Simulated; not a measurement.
# Si2Cu2Lu2, PBE: a self-consistent calculation at fixed positions

Program: an electronic-structure code (development build), plane waves with its own PAW datasets. The cell is strained, with displaced atoms. It was generated, and needn't be a real material.

## Input

Lengths are in Å, energies in eV and positions fractional. Keys for the starting density, mixing and convergence are left out.

```yaml
crystal:
  lattice:
    - [2.099006, 3.588303, 0.049267]
    - [-2.042471, 3.555663, 0.125597]
    - [-0.130113, 0.172093, 7.216035]
  atoms:
    - { symbol: Si, position: [0.365289, 0.311125, 0.76239] }
    - { symbol: Si, position: [0.579911, 0.724731, 0.231352] }
    - { symbol: Cu, position: [0.319615, 0.363614, 0.261663] }
    - { symbol: Cu, position: [0.650545, 0.659914, 0.768767] }
    - { symbol: Lu, position: [0.005316, 0.983298, 0.003306] }
    - { symbol: Lu, position: [0.978553, 0.029388, 0.520862] }
kpoints:
  mp_grid: { grid: [5, 5, 3], shift: [0.5, 0.5, 0.5] }
magnetization:
  spin_polarized: false
scf:
  occupations: { method: gaussian, width: 0.0877 }
  lower_state_search: "off"
hamiltonian:
  pseudopotentials: { kind: paw }
  xc: pbe
basis:
  ecutwfc: 420
```

## Result

- Free energy: -43989.9070 eV per cell, -7331.6512 eV per atom (its zero depends on the PAW datasets)
- Energy extrapolated to zero smearing: -43989.9044 eV per cell
- Valence electrons: 96
- k-points at the start of the run: 38
- Spin: not polarised

Electrons near each atom are the smooth valence density's integral over a sphere (radii in Å: Si 1.40, Cu 1.40, Lu 1.40). The spheres may overlap, only waves up to 11 Å⁻¹ are summed, and the values aren't ionic charges.

| Atom | Electrons |
|---|---|
| Si 1 | 3.58 |
| Si 2 | 3.57 |
| Cu 3 | 18.84 |
| Cu 4 | 18.89 |
| Lu 5 | 22.97 |
| Lu 6 | 22.86 |

Long-wave Fourier components of the smooth valence density, as the integral over the cell of the density times exp(-iG·r), in electrons:

| h k l | d, Å | Re | Im |
|---|---|---|---|
| 0 0 1 | 7.206 | 1.65 | 2.46 |
| 1 0 0 | 3.607 | 19.1 | -0.08 |
| 0 0 2 | 3.603 | 3.06 | 0.10 |
| 1 1 0 | 3.568 | 24.1 | 0.10 |
| 0 1 0 | 3.554 | 17.7 | 0.00 |
| 1 1 1 | 3.262 | 25.1 | 1.83 |
| 0 1 1 | 3.261 | -20.8 | 11.0 |
| 1 0 -1 | 3.236 | 24.0 | -0.40 |
| 1 0 1 | 3.216 | -24.8 | -0.69 |
| 1 1 -1 | 3.138 | -25.2 | -2.92 |
| 0 1 -1 | 3.119 | 20.8 | 4.01 |
| 0 1 2 | 2.604 | 45.0 | -9.79 |
| 1 1 2 | 2.599 | 42.2 | -6.28 |
| 1 0 -2 | 2.559 | 44.5 | 10.3 |

This state isn't known to be the ground state.
